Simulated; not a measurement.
# Ta2O5, r2SCAN with spin-orbit coupling: a self-consistent calculation at fixed positions

Program: an electronic-structure code (development build), plane waves with its own PAW datasets. The cell matches entry 2102124 of the Crystallography Open Database, at 1.000 times its volume per atom.

## Input

Lengths are in Å, energies in eV and positions fractional. Keys for the starting density, mixing and convergence are left out.

```yaml
crystal:
  lattice:
    - [2.6126, 2.34955, 0.0]
    - [2.6126, -2.34955, 0.0]
    - [1.82822, 0.0, -5.56057]
  atoms:
    - { symbol: Ta, position: [0.2172, 0.2172, 0.7304] }
    - { symbol: Ta, position: [0.7828, 0.7828, 0.2696] }
    - { symbol: O, position: [0.353, 0.025, 0.066] }
    - { symbol: O, position: [0.975, 0.647, 0.934] }
    - { symbol: O, position: [0.771, 0.409, 0.677] }
    - { symbol: O, position: [0.591, 0.229, 0.323] }
    - { symbol: O, position: [0.201, 0.799, 0.5] }
kpoints:
  mp_grid: { grid: [5, 5, 3], shift: [0.0, 0.0, 0.0] }
magnetization:
  noncollinear: true
  spin_orbit: true
scf:
  occupations: { method: cold, width: 0.0658 }
hamiltonian:
  pseudopotentials: { kind: paw_fr }
  xc: r2scan
basis:
  ecutwfc: 500
```

## Result

- Free energy: -22685.6250 eV per cell, -3240.8036 eV per atom (its zero depends on the PAW datasets)
- Energy extrapolated to zero smearing: -22685.6250 eV per cell
- Valence electrons: 56
- k-points at the start of the run: 24
- Spin: spinor wavefunctions, with every site's spin moment under 0.01 μB

Electrons near each atom are the smooth valence density's integral over a sphere (radii in Å: Ta 1.40, O 0.95). The spheres may overlap, only waves up to 11 Å⁻¹ are summed, and the values aren't ionic charges.

| Atom | Electrons |
|---|---|
| Ta 1 | 11.97 |
| Ta 2 | 11.97 |
| O 3 | 5.79 |
| O 4 | 5.79 |
| O 5 | 6.04 |
| O 6 | 6.04 |
| O 7 | 5.85 |

Long-wave Fourier components of the smooth valence density, as its integral over the cell times exp(-iG·r), in electrons:

| h k l | d, Å | Re | Im |
|---|---|---|---|
| 0 0 1 | 5.561 | -2.66 | 0.00 |
| 0 1 0 | 3.413 | 2.87 | 0.33 |
| 1 0 0 | 3.413 | 2.87 | -0.33 |
| 0 1 1 | 3.235 | 11.1 | -5.66 |
| 1 0 1 | 3.235 | 11.1 | 5.66 |
| 0 0 2 | 2.780 | -6.44 | 0.00 |
| 0 1 -1 | 2.665 | -6.38 | 7.72 |
| 1 0 -1 | 2.665 | -6.38 | -7.72 |
| 1 1 1 | 2.587 | -1.29 | 0.00 |
| 1 1 0 | 2.482 | -7.53 | 0.00 |
| 0 1 2 | 2.425 | -1.93 | 7.61 |
| 1 0 2 | 2.425 | -1.93 | -7.61 |
| 1 -1 0 | 2.350 | -2.06 | -14.4 |
| 1 1 2 | 2.229 | -3.64 | 0.00 |

This state isn't known to be the ground state.
